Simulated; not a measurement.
# Ce6In2, PBE: a self-consistent calculation at fixed positions

Program: an electronic-structure code (development build), plane waves with its own PAW datasets. The cell is disordered. It was generated, and needn't be a real material.

## Input

Lengths are in Å, energies in eV and positions fractional. Keys for the starting density, mixing and convergence are left out.

```yaml
crystal:
  lattice:
    - [6.299966, 0.095532, 0.694527]
    - [-1.296289, 6.851867, 0.226559]
    - [-0.897712, -0.320754, 5.744157]
  atoms:
    - { symbol: Ce, position: [0.316625, 0.588109, 0.79003] }
    - { symbol: Ce, position: [0.685922, 0.32416, 0.003843] }
    - { symbol: Ce, position: [0.273293, 0.056405, 0.708576] }
    - { symbol: Ce, position: [0.118673, 0.836759, 0.202092] }
    - { symbol: Ce, position: [0.185539, 0.364166, 0.284361] }
    - { symbol: Ce, position: [0.758617, 0.076687, 0.490789] }
    - { symbol: In, position: [0.791655, 0.587413, 0.4825] }
    - { symbol: In, position: [0.703749, 0.874168, 0.947067] }
kpoints:
  mp_grid: { grid: [3, 3, 3], shift: [0.0, 0.5, 0.5] }
magnetization:
  spin_polarized: false
scf:
  occupations: { method: fermi_dirac }
  lower_state_search: "off"
hamiltonian:
  pseudopotentials: { kind: paw }
  xc: pbe
basis:
  ecutwfc: 420
```

## Result

- Free energy: -50648.1974 eV per cell, -6331.0247 eV per atom (its zero depends on the PAW datasets)
- Energy extrapolated to zero smearing: -50647.5757 eV per cell
- Valence electrons: 98
- k-points at the start of the run: 14
- Spin: not polarised

Electrons near each atom are the smooth valence density's integral over a sphere (radii in Å: Ce 1.40, In 1.40). The spheres may overlap, only waves up to 11 Å⁻¹ are summed, and the values aren't ionic charges.

| Atom | Electrons |
|---|---|
| Ce 1 | 9.44 |
| Ce 2 | 9.40 |
| Ce 3 | 9.47 |
| Ce 4 | 9.45 |
| Ce 5 | 9.45 |
| Ce 6 | 9.43 |
| In 7 | 11.47 |
| In 8 | 11.61 |

Long-wave Fourier components of the smooth valence density, as its integral over the cell times exp(-iG·r), in electrons:

| h k l | d, Å | Re | Im |
|---|---|---|---|
| 0 1 0 | 6.880 | 2.07 | 3.69 |
| 1 0 0 | 6.244 | 1.96 | 6.80 |
| 0 0 1 | 5.817 | 0.13 | 1.67 |
| 1 -1 0 | 5.061 | 1.79 | -0.17 |
| 0 1 -1 | 4.444 | 6.60 | -1.55 |
| 0 1 1 | 4.439 | 1.08 | 7.71 |
| 1 0 -1 | 4.356 | -8.75 | 12.2 |
| 1 1 0 | 4.283 | -2.24 | 5.58 |
| 1 0 1 | 4.163 | -7.06 | -13.6 |
| 1 -1 -1 | 3.888 | 2.31 | 5.32 |
| 1 -1 1 | 3.752 | -5.20 | 6.03 |
| 1 1 -1 | 3.503 | 3.28 | 6.79 |
| 0 2 0 | 3.440 | 6.95 | 2.67 |
| 1 1 1 | 3.398 | 9.30 | 6.44 |

This state isn't known to be the ground state.
